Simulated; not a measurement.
# Sn2Sm2Ag2, PBE: a self-consistent calculation at fixed positions

Program: an electronic-structure code (development build), plane waves with its own PAW datasets. The cell is a known structure type with other elements put in, at an estimated volume. It was generated, and needn't be a real material.

## Input

Lengths are in Å, energies in eV and positions fractional. Keys for the starting density, mixing and convergence are left out.

```yaml
crystal:
  lattice:
    - [4.74023826, 0.0, 0.0]
    - [-2.37011913, 4.10516941, 0.0]
    - [0.0, 0.0, 7.39620375]
  atoms:
    - { symbol: Sn, position: [0.3333, 0.6667, 0.279] }
    - { symbol: Sn, position: [0.6666, 0.3333, 0.779] }
    - { symbol: Sm, position: [0.0, 0.0, 0.0], spin: 5.97 }
    - { symbol: Sm, position: [0.0, 0.0, 0.5], spin: -6.74 }
    - { symbol: Ag, position: [0.3333, 0.6667, 0.685] }
    - { symbol: Ag, position: [0.6666, 0.3333, 0.185] }
kpoints:
  mp_grid: { grid: [5, 5, 3], shift: [0.0, 0.0, 0.0] }
magnetization:
  spin_polarized: true
scf:
  occupations: { method: cold, width: 0.0667 }
  lower_state_search: "off"
hamiltonian:
  pseudopotentials: { kind: paw }
  xc: pbe
basis:
  ecutwfc: 420
```

## Result

- Free energy: -43721.3928 eV per cell, -7286.8988 eV per atom (its zero depends on the PAW datasets)
- Valence electrons: 98
- Spin: collinear
- Total spin moment of the cell: about 0.0 μB

Electrons near each atom are the smooth valence density's integral over a sphere (radii in Å: Sn 1.40, Sm 1.40, Ag 1.40). The spheres may overlap, only waves up to 11 Å⁻¹ are summed, and the values aren't ionic charges. The spin moments are the program's own, from other spheres that don't overlap.

| Atom | Electrons | Spin moment, μB |
|---|---|---|
| Sn 1 | 12.39 | 0.01 |
| Sn 2 | 12.39 | -0.01 |
| Sm 3 | 13.76 | 5.55 |
| Sm 4 | 13.76 | -5.55 |
| Ag 5 | 18.18 | -0.01 |
| Ag 6 | 18.18 | 0.01 |

Long-wave Fourier components of the smooth valence density, as its integral over the cell times exp(-iG·r), in electrons:

| h k l | d, Å | Re | Im |
|---|---|---|---|
| 0 1 0 | 4.105 | -3.11 | 0.00 |
| 1 0 0 | 4.105 | -3.12 | -0.01 |
| 1 -1 0 | 4.105 | -3.12 | -0.01 |
| 0 0 2 | 3.698 | -16.8 | -14.1 |
| 0 1 1 | 3.589 | -6.46 | -12.7 |
| 0 1 -1 | 3.589 | 6.46 | -12.7 |
| 1 0 1 | 3.589 | 6.46 | 12.7 |
| 1 0 -1 | 3.589 | -6.47 | 12.7 |
| 1 -1 1 | 3.589 | -6.46 | -12.7 |
| 1 -1 -1 | 3.589 | 6.47 | -12.7 |
| 0 1 2 | 2.748 | 31.0 | 5.88 |
| 0 1 -2 | 2.748 | 31.0 | -5.88 |
| 1 0 2 | 2.748 | 31.0 | 5.88 |
| 1 0 -2 | 2.748 | 31.0 | -5.87 |

This state isn't known to be the ground state. An open f shell has many self-consistent states, and a run often ends in a higher one.
